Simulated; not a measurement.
# NiN2C2S, PBE with spin-orbit coupling: a self-consistent calculation at fixed positions

Program: an electronic-structure code (development build), plane waves with its own PAW datasets. The cell is a crystal's, with a point defect. It was generated, and needn't be a real material.

## Input

Lengths are in Å, energies in eV and positions fractional. Keys for the starting density, mixing and convergence are left out.

```yaml
crystal:
  lattice:
    - [0.070035, 3.630067, -0.085158]
    - [5.106016, -1.713364, 0.128461]
    - [1.718264, 0.174177, -5.905126]
  atoms:
    - { symbol: Ni, position: [0.014886, 0.998685, 0.015482], spin: 2, spin_axis: [0.27928, 0.02831, -0.95979] }
    - { symbol: "N", position: [0.83864, 0.746729, 0.82027] }
    - { symbol: "N", position: [0.103713, 0.284887, 0.148089] }
    - { symbol: C, position: [0.743215, 0.533652, 0.804127] }
    - { symbol: C, position: [0.212094, 0.473349, 0.20181] }
    - { symbol: S, position: [0.592438, 0.242897, 0.760801] }
kpoints:
  mp_grid: { grid: [5, 4, 3], shift: [0.0, 0.5, 0.0] }
magnetization:
  noncollinear: true
  spin_orbit: true
scf:
  occupations: { method: gaussian, width: 0.027 }
hamiltonian:
  pseudopotentials: { kind: paw_fr }
  xc: pbe
basis:
  ecutwfc: 420
```

## Result

- Free energy: -8007.6201 eV per cell, -1334.6034 eV per atom (its zero depends on the PAW datasets)
- Energy extrapolated to zero smearing: -8007.6201 eV per cell
- Valence electrons: 42
- k-points at the start of the run: 60
- Spin: spinor wavefunctions
- Total spin moment of the cell: about (-0.7, -1.3, -1.4) μB

Electrons near each atom are the smooth valence density's integral over a sphere (radii in Å: Ni 1.38, N 1.02, C 1.06, S 1.32). The spheres may overlap, only waves up to 11 Å⁻¹ are summed, and the values aren't ionic charges. The spin moments are the program's own, under a smooth weight round each atom that overlaps its neighbours', so an atom can show some of a neighbour's spin and they needn't add up to the total.

| Atom | Electrons | Spin moment (x, y, z), μB |
|---|---|---|
| Ni 1 | 17.54 | -0.44, -0.86, -0.95 |
| N 2 | 5.44 | -0.05, -0.10, -0.10 |
| N 3 | 5.57 | -0.04, -0.08, -0.09 |
| C 4 | 5.11 | -0.03, -0.06, -0.06 |
| C 5 | 4.71 | -0.03, -0.05, -0.05 |
| S 6 | 5.74 | -0.07, -0.15, -0.16 |

Long-wave Fourier components of the smooth valence density, as its integral over the cell times exp(-iG·r), in electrons:

| h k l | d, Å | Re | Im |
|---|---|---|---|
| 0 0 1 | 5.928 | 23.4 | 3.45 |
| 0 1 0 | 4.959 | 8.69 | -4.05 |
| 0 1 1 | 4.416 | 8.85 | -1.19 |
| 1 0 0 | 3.432 | 17.0 | 1.18 |
| 0 1 -1 | 3.391 | 16.0 | -0.23 |
| 1 -1 0 | 3.378 | 17.3 | -2.37 |
| 1 0 1 | 3.162 | 5.53 | -5.87 |
| 1 -1 -1 | 2.993 | 5.12 | 0.07 |
| 0 0 2 | 2.964 | 4.05 | -2.61 |
| 0 1 2 | 2.901 | 10.9 | -0.73 |
| 1 -1 1 | 2.880 | 25.0 | -1.02 |
| 1 0 -1 | 2.809 | 24.5 | 3.05 |
| 0 2 1 | 2.537 | 12.9 | -2.98 |
| 1 1 1 | 2.494 | 8.35 | -1.93 |

This state isn't known to be the ground state.
